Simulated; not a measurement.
# RuYb, a composed functional: a self-consistent calculation at fixed positions

Program: an electronic-structure code (development build), plane waves with its own PAW datasets. The cell is a known structure type with other elements put in, at an estimated volume. It was generated, and needn't be a real material.

## Input

Lengths are in Å, energies in eV and positions fractional. Keys for the starting density, mixing and convergence are left out.

```yaml
crystal:
  lattice:
    - [1.484541, 2.571299, 0.0]
    - [-1.484541, 2.571299, 0.0]
    - [0.0, 0.0, 4.928071]
  atoms:
    - { symbol: Ru, position: [0.0, 0.0, 0.0], spin: 2.0 }
    - { symbol: Yb, position: [0.3333, 0.3334, 0.5], spin: 1.0 }
kpoints:
  mp_grid: { grid: [7, 7, 4], shift: [0, 0, 0] }
magnetization:
  spin_polarized: true
scf:
  occupations: { method: fermi_dirac, width: 0.0119 }
hamiltonian:
  pseudopotentials: { kind: paw }
  xc:
    exchange: pbe
    correlation: pbe
    exx: { coeff: 0.111, omega: 0.274 }
basis:
  ecutwfc: 420
```

## Result

- Free energy: -19672.5988 eV per cell, -9836.2994 eV per atom (its zero depends on the PAW datasets)
- Energy extrapolated to zero smearing: -19672.5983 eV per cell
- Valence electrons: 40
- k-points at the start of the run: 48
- Spin: collinear
- Total spin moment of the cell: about 1.0 μB

Electrons near each atom are the smooth valence density's integral over a sphere (radii in Å: Ru 1.40, Yb 1.40). The spheres may overlap, only waves up to 11 Å⁻¹ are summed, and the values aren't ionic charges. The spin moments are the program's own, from other spheres that don't overlap.

| Atom | Electrons | Spin moment, μB |
|---|---|---|
| Ru 1 | 14.94 | 0.95 |
| Yb 2 | 22.42 | 0.07 |

Long-wave Fourier components of the smooth valence density, as its integral over the cell times exp(-iG·r), in electrons:

| h k l | d, Å | Re | Im |
|---|---|---|---|
| 0 0 1 | 4.928 | -7.22 | 0.00 |
| 0 1 0 | 2.571 | 0.76 | -12.9 |
| 1 1 0 | 2.571 | 0.77 | 12.9 |
| 1 0 0 | 2.571 | 0.77 | -12.9 |
| 0 0 2 | 2.464 | 22.0 | 0.00 |
| 0 1 1 | 2.280 | 13.8 | 11.7 |
| 0 1 -1 | 2.280 | 13.8 | 11.7 |
| 1 1 1 | 2.280 | 13.8 | -11.7 |
| 1 1 -1 | 2.280 | 13.8 | -11.7 |
| 1 0 1 | 2.280 | 13.8 | 11.7 |
| 1 0 -1 | 2.280 | 13.8 | 11.7 |
| 0 1 2 | 1.779 | -0.57 | -9.01 |
| 0 1 -2 | 1.779 | -0.57 | -9.01 |
| 1 1 2 | 1.779 | -0.56 | 9.02 |

This state isn't known to be the ground state.
